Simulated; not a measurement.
# Cr4Ge4, a composed functional: a self-consistent calculation at fixed positions

Program: an electronic-structure code (development build), plane waves with its own PAW datasets. The cell is a known structure type with other elements put in, at an estimated volume. It was generated, and needn't be a real material.

## Input

Lengths are in Å, energies in eV and positions fractional. Keys for the starting density, mixing and convergence are left out.

```yaml
crystal:
  lattice:
    - [5.979744, 0.0, 0.0]
    - [0.0, 5.401903, 0.0]
    - [0.0, 0.0, 3.150942]
  atoms:
    - { symbol: Cr, position: [0.16, 0.0, 0.25] }
    - { symbol: Cr, position: [0.84, 0.0, 0.75] }
    - { symbol: Cr, position: [0.66, 0.5, 0.75] }
    - { symbol: Cr, position: [0.34, 0.5, 0.25] }
    - { symbol: Ge, position: [0.63, 0.2, 0.25] }
    - { symbol: Ge, position: [0.37, 0.8, 0.75] }
    - { symbol: Ge, position: [0.13, 0.3, 0.75] }
    - { symbol: Ge, position: [0.87, 0.7, 0.25] }
kpoints:
  mp_grid: { grid: [3, 4, 6], shift: [0.5, 0.5, 0.5] }
magnetization:
  spin_polarized: false
scf:
  occupations: { method: fermi_dirac }
  lower_state_search: "off"
hamiltonian:
  pseudopotentials: { kind: paw }
  xc: { exchange: r2scan, correlation: pbesol }
basis:
  ecutwfc: 500
```

## Result

- Free energy: -30773.1386 eV per cell, -3846.6423 eV per atom (its zero depends on the PAW datasets)
- Energy extrapolated to zero smearing: -30773.0715 eV per cell
- Valence electrons: 112
- k-points at the start of the run: 12
- Spin: not polarised

Electrons near each atom are the smooth valence density's integral over a sphere (radii in Å: Cr 1.40, Ge 1.40). The spheres may overlap, only waves up to 11 Å⁻¹ are summed, and the values aren't ionic charges.

| Atom | Electrons |
|---|---|
| Cr 1 | 14.22 |
| Cr 2 | 14.22 |
| Cr 3 | 14.22 |
| Cr 4 | 14.22 |
| Ge 5 | 13.73 |
| Ge 6 | 13.73 |
| Ge 7 | 13.73 |
| Ge 8 | 13.73 |

Long-wave Fourier components of the smooth valence density, as the integral over the cell of the density times exp(-iG·r), in electrons:

| h k l | d, Å | Re | Im |
|---|---|---|---|
| 1 1 0 | 4.008 | 14.3 | 0.00 |
| 1 -1 0 | 4.008 | 14.3 | 0.00 |
| 2 0 0 | 2.990 | -18.5 | 0.00 |
| 1 0 1 | 2.788 | -3.18 | 0.00 |
| 1 0 -1 | 2.788 | 3.18 | 0.00 |
| 0 2 0 | 2.701 | 5.32 | 0.00 |
| 2 1 0 | 2.616 | -33.8 | 0.00 |
| 2 -1 0 | 2.616 | 33.8 | 0.00 |
| 1 1 1 | 2.477 | 22.4 | 0.00 |
| 1 1 -1 | 2.477 | -22.4 | 0.00 |
| 1 -1 1 | 2.477 | -22.4 | 0.00 |
| 1 -1 -1 | 2.477 | 22.4 | 0.00 |
| 1 2 0 | 2.462 | 14.7 | 0.00 |
| 1 -2 0 | 2.462 | -14.7 | 0.00 |

This state isn't known to be the ground state. Spin polarisation was switched off, and a magnetic state may lie much lower.
